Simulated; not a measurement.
# O2Bi2F2Ca2, a composed functional: a self-consistent calculation at fixed positions

Program: an electronic-structure code (development build), plane waves with its own PAW datasets. The cell is strained, with displaced atoms. It was generated, and needn't be a real material.

## Input

Lengths are in Å, energies in eV and positions fractional. Keys for the starting density, mixing and convergence are left out.

```yaml
crystal:
  lattice:
    - [2.649046, 2.760785, -0.041679]
    - [2.475944, -2.587683, -0.004417]
    - [0.116875, 0.094476, -14.400124]
  atoms:
    - { symbol: O, position: [0.250659, 0.247667, 0.998671] }
    - { symbol: O, position: [0.738381, 0.747716, 0.995567] }
    - { symbol: Bi, position: [0.249457, 0.746431, 0.902532] }
    - { symbol: Bi, position: [0.737212, 0.252915, 0.093954] }
    - { symbol: F, position: [0.259457, 0.252827, 0.499471] }
    - { symbol: F, position: [0.763864, 0.785988, 0.499504] }
    - { symbol: Ca, position: [0.251353, 0.753012, 0.599926] }
    - { symbol: Ca, position: [0.741788, 0.254119, 0.402106] }
kpoints:
  mp_grid: { grid: [5, 5, 2], shift: [0.0, 0.0, 0.0] }
magnetization:
  spin_polarized: false
scf:
  occupations: { method: gaussian, width: 0.0236 }
  lower_state_search: "off"
hamiltonian:
  pseudopotentials: { kind: paw }
  xc:
    exchange: { pbe: { weight: 1.0, kappa: 1.231, mu: 0.2486 } }
    correlation: pbesol
basis:
  ecutwfc: 420
```

## Result

- Free energy: -31391.3326 eV per cell, -3923.9166 eV per atom (its zero depends on the PAW datasets)
- Energy extrapolated to zero smearing: -31391.3326 eV per cell
- Valence electrons: 76
- k-points at the start of the run: 26
- Spin: not polarised

Electrons near each atom are the smooth valence density's integral over a sphere (radii in Å: O 0.95, Bi 1.40, F 0.96, Ca 1.40). The spheres may overlap, only waves up to 11 Å⁻¹ are summed, and the values aren't ionic charges.

| Atom | Electrons |
|---|---|
| O 1 | 5.68 |
| O 2 | 5.67 |
| Bi 3 | 12.71 |
| Bi 4 | 12.70 |
| F 5 | 6.76 |
| F 6 | 6.76 |
| Ca 7 | 8.41 |
| Ca 8 | 8.45 |

Long-wave Fourier components of the smooth valence density, as its integral over the cell times exp(-iG·r), in electrons:

| h k l | d, Å | Re | Im |
|---|---|---|---|
| 0 0 1 | 14.398 | 6.26 | 0.54 |
| 0 0 2 | 7.199 | 39.7 | 0.62 |
| 0 0 3 | 4.799 | -3.01 | 0.19 |
| 1 0 0 | 3.822 | -1.37 | -0.06 |
| 1 0 1 | 3.714 | 17.2 | 0.63 |
| 1 0 -1 | 3.675 | -18.7 | -0.54 |
| 0 0 4 | 3.599 | -1.94 | 0.54 |
| 0 1 0 | 3.578 | 0.82 | -0.16 |
| 0 1 1 | 3.475 | -18.8 | 0.22 |
| 0 1 -1 | 3.470 | 15.8 | -0.04 |
| 1 0 2 | 3.406 | 4.18 | 0.89 |
| 1 0 -2 | 3.346 | -5.26 | 0.06 |
| 0 1 2 | 3.208 | -3.69 | -0.92 |
| 0 1 -2 | 3.200 | 5.78 | -0.36 |

This state isn't known to be the ground state.
